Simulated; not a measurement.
# F6AgSn, PBE with spin-orbit coupling: a self-consistent calculation at fixed positions

Program: an electronic-structure code (development build), plane waves with its own PAW datasets. The cell matches entry 1509332 of the Crystallography Open Database, at 0.984 times its volume per atom.

## Input

Lengths are in Å, energies in eV and positions fractional. Keys for the starting density, mixing and convergence are left out.

```yaml
crystal:
  lattice:
    - [5.176139, 0.0, 0.0]
    - [-2.51551, 4.579471, 0.0]
    - [0.068442, -2.73105, 4.890537]
  atoms:
    - { symbol: F, position: [0.2508, 0.8537, 0.7367] }
    - { symbol: F, position: [0.7492, 0.1463, 0.2633] }
    - { symbol: F, position: [0.5758, 0.4399, 0.7232] }
    - { symbol: F, position: [0.4242, 0.5601, 0.2768] }
    - { symbol: F, position: [0.8644, 0.1243, 0.7376] }
    - { symbol: F, position: [0.1356, 0.8757, 0.2624] }
    - { symbol: Ag, position: [0.0, 0.0, 0.0] }
    - { symbol: Sn, position: [0.5, 0.0, 0.5] }
kpoints:
  mp_grid: { grid: [4, 5, 4], shift: [0.5, 0.5, 0.5] }
magnetization:
  noncollinear: true
  spin_orbit: true
scf:
  occupations: { method: fermi_dirac }
hamiltonian:
  pseudopotentials: { kind: paw_fr }
  xc: pbe
basis:
  ecutwfc: 420
```

## Result

- Free energy: -18467.9401 eV per cell, -2308.4925 eV per atom (its zero depends on the PAW datasets)
- Energy extrapolated to zero smearing: -18467.8736 eV per cell
- Valence electrons: 75
- k-points at the start of the run: 40
- Spin: spinor wavefunctions, with every site's spin moment under 0.01 μB

Electrons near each atom are the smooth valence density's integral over a sphere (radii in Å: F 0.96, Ag 1.40, Sn 1.40). The spheres may overlap, only waves up to 11 Å⁻¹ are summed, and the values aren't ionic charges.

| Atom | Electrons |
|---|---|
| F 1 | 6.73 |
| F 2 | 6.73 |
| F 3 | 6.74 |
| F 4 | 6.74 |
| F 5 | 6.73 |
| F 6 | 6.73 |
| Ag 7 | 17.96 |
| Sn 8 | 13.10 |

Long-wave Fourier components of the smooth valence density, as its integral over the cell times exp(-iG·r), in electrons:

| h k l | d, Å | Re | Im |
|---|---|---|---|
| 0 0 1 | 4.891 | 0.89 | 0.00 |
| 1 0 0 | 4.394 | 2.04 | 0.00 |
| 1 -1 0 | 4.295 | 2.58 | 0.00 |
| 0 1 -1 | 4.284 | 2.24 | 0.00 |
| 0 1 0 | 3.998 | 28.9 | 0.00 |
| 1 -1 1 | 3.800 | 27.4 | 0.00 |
| 1 0 -1 | 3.767 | 27.3 | 0.00 |
| 1 0 1 | 2.927 | 18.9 | 0.00 |
| 1 -1 -1 | 2.854 | 15.6 | 0.00 |
| 0 1 -2 | 2.773 | 16.0 | 0.00 |
| 1 1 -1 | 2.642 | 9.03 | 0.00 |
| 1 -2 1 | 2.609 | 1.66 | 0.00 |
| 2 -1 0 | 2.587 | 2.07 | 0.00 |
| 0 1 1 | 2.546 | 7.25 | 0.00 |

A later search on this cell and these settings reached a state 9.1 meV per atom lower, so the state above isn't the ground state.
